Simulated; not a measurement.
# SrAs4Rh6, BLYP: a self-consistent calculation at fixed positions

Program: an electronic-structure code (development build), plane waves with its own PAW datasets. The cell is disordered. It was generated, and needn't be a real material.

## Input

Lengths are in Å, energies in eV and positions fractional. Keys for the starting density, mixing and convergence are left out.

```yaml
crystal:
  lattice:
    - [4.377946, -0.2, 0.34537]
    - [0.096367, 5.655242, 0.259335]
    - [0.098621, -0.296023, 7.293761]
  atoms:
    - { symbol: Sr, position: [0.915402, 0.757816, 0.878239] }
    - { symbol: As, position: [0.109273, 0.074677, 0.597668] }
    - { symbol: As, position: [0.977429, 0.240976, 0.919184] }
    - { symbol: As, position: [0.402896, 0.616045, 0.345036] }
    - { symbol: Rh, position: [0.949916, 0.475206, 0.536962] }
    - { symbol: Rh, position: [0.339453, 0.140404, 0.232168] }
    - { symbol: Rh, position: [0.822939, 0.909579, 0.294658] }
    - { symbol: As, position: [0.408308, 0.491113, 0.031679] }
    - { symbol: Rh, position: [0.429743, 0.533706, 0.696592] }
    - { symbol: Rh, position: [0.485953, 0.11391, 0.822126] }
    - { symbol: Rh, position: [0.879877, 0.461641, 0.198753] }
kpoints:
  mp_grid: { grid: [4, 3, 3], shift: [0.0, 0.0, 0.0] }
magnetization:
  spin_polarized: false
scf:
  occupations: { method: tetrahedron }
  lower_state_search: "off"
hamiltonian:
  pseudopotentials: { kind: paw }
  xc: blyp
basis:
  ecutwfc: 420
```

## Result

- Free energy: -61522.2035 eV per cell, -5592.9276 eV per atom (its zero depends on the PAW datasets)
- Valence electrons: 172
- k-points at the start of the run: 19
- Spin: not polarised

Electrons near each atom are the smooth valence density's integral over a sphere (radii in Å: Sr 1.40, As 1.40, Rh 1.40). The spheres may overlap, only waves up to 11 Å⁻¹ are summed, and the values aren't ionic charges.

| Atom | Electrons |
|---|---|
| Sr 1 | 8.48 |
| As 2 | 14.23 |
| As 3 | 14.59 |
| As 4 | 14.44 |
| Rh 5 | 16.52 |
| Rh 6 | 16.27 |
| Rh 7 | 16.26 |
| As 8 | 14.68 |
| Rh 9 | 16.53 |
| Rh 10 | 16.55 |
| Rh 11 | 16.70 |

Long-wave Fourier components of the smooth valence density, as its integral over the cell times exp(-iG·r), in electrons:

| h k l | d, Å | Re | Im |
|---|---|---|---|
| 0 0 1 | 7.268 | 1.56 | -6.50 |
| 0 1 0 | 5.660 | -20.4 | -19.2 |
| 0 1 1 | 4.483 | 11.0 | -10.3 |
| 0 1 -1 | 4.449 | -9.68 | -16.8 |
| 1 0 0 | 4.375 | 2.80 | -8.94 |
| 1 0 1 | 3.914 | -2.20 | 0.04 |
| 0 0 2 | 3.634 | -22.3 | 3.66 |
| 1 0 -1 | 3.602 | -18.4 | 5.70 |
| 1 -1 0 | 3.505 | 17.8 | 5.77 |
| 1 1 0 | 3.420 | -4.59 | -5.98 |
| 1 -1 1 | 3.248 | -0.97 | -2.55 |
| 1 1 1 | 3.192 | -0.80 | 19.1 |
| 1 -1 -1 | 3.074 | -0.04 | -0.28 |
| 0 1 2 | 3.069 | -22.8 | 13.4 |

This state isn't known to be the ground state.
